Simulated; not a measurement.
# K6B2P4, a composed functional: a self-consistent calculation at fixed positions

Program: an electronic-structure code (development build), plane waves with its own PAW datasets. The cell is strained, with displaced atoms. It was generated, and needn't be a real material.

## Input

Lengths are in Å, energies in eV and positions fractional. Keys for the starting density, mixing and convergence are left out.

```yaml
crystal:
  lattice:
    - [4.553634, 4.338069, 0.000739]
    - [4.572978, -4.358431, 0.01452]
    - [3.132899, 0.006019, -8.20745]
  atoms:
    - { symbol: K, position: [0.150402, 0.2469, 0.525905] }
    - { symbol: K, position: [0.744576, 0.822181, 0.994773] }
    - { symbol: K, position: [0.849625, 0.732208, 0.483537] }
    - { symbol: K, position: [0.226986, 0.156045, 0.022373] }
    - { symbol: B, position: [0.717419, 0.265449, 0.767755] }
    - { symbol: B, position: [0.316228, 0.742292, 0.248059] }
    - { symbol: K, position: [0.334069, 0.652751, 0.754793] }
    - { symbol: K, position: [0.660518, 0.346484, 0.246561] }
    - { symbol: P, position: [0.574476, 0.159331, 0.655105] }
    - { symbol: P, position: [0.845297, 0.410408, 0.855605] }
    - { symbol: P, position: [0.402164, 0.833745, 0.372729] }
    - { symbol: P, position: [0.160026, 0.60828, 0.140268] }
kpoints:
  mp_grid: { grid: [3, 3, 3], shift: [0.0, 0.5, 0.5] }
magnetization:
  spin_polarized: false
scf:
  occupations: { method: fermi_dirac }
  lower_state_search: "off"
hamiltonian:
  pseudopotentials: { kind: paw }
  xc: { exchange: r2scan, correlation: pbesol }
basis:
  ecutwfc: 500
```

## Result

- Free energy: -12642.1889 eV per cell, -1053.5157 eV per atom (its zero depends on the PAW datasets)
- Energy extrapolated to zero smearing: -12642.1889 eV per cell
- Valence electrons: 80
- k-points at the start of the run: 14
- Spin: not polarised

Electrons near each atom are the smooth valence density's integral over a sphere (radii in Å: K 1.40, B 1.15, P 1.39). The spheres may overlap, only waves up to 11 Å⁻¹ are summed, and the values aren't ionic charges.

| Atom | Electrons |
|---|---|
| K 1 | 7.85 |
| K 2 | 7.86 |
| K 3 | 7.85 |
| K 4 | 7.86 |
| B 5 | 3.25 |
| B 6 | 3.29 |
| K 7 | 7.85 |
| K 8 | 7.84 |
| P 9 | 4.76 |
| P 10 | 4.89 |
| P 11 | 5.03 |
| P 12 | 4.63 |

Long-wave Fourier components of the smooth valence density, as the integral over the cell of the density times exp(-iG·r), in electrons:

| h k l | d, Å | Re | Im |
|---|---|---|---|
| 0 0 1 | 8.213 | 0.84 | 0.20 |
| 0 1 0 | 6.106 | -4.71 | 0.95 |
| 1 0 0 | 6.074 | -2.28 | -0.53 |
| 0 1 1 | 5.626 | 3.62 | -0.23 |
| 1 0 1 | 5.616 | -1.08 | 0.92 |
| 1 1 1 | 4.494 | -0.61 | -1.06 |
| 0 1 -1 | 4.398 | -0.33 | 0.52 |
| 1 0 -1 | 4.379 | -1.82 | 0.32 |
| 1 -1 0 | 4.348 | 0.70 | -0.73 |
| 1 1 0 | 4.266 | -4.57 | -2.67 |
| 0 0 2 | 4.106 | 5.52 | -1.36 |
| 1 0 2 | 3.894 | 8.97 | -0.72 |
| 0 1 2 | 3.892 | 6.51 | 0.34 |
| 1 -1 1 | 3.848 | -6.71 | 0.09 |

This state isn't known to be the ground state.
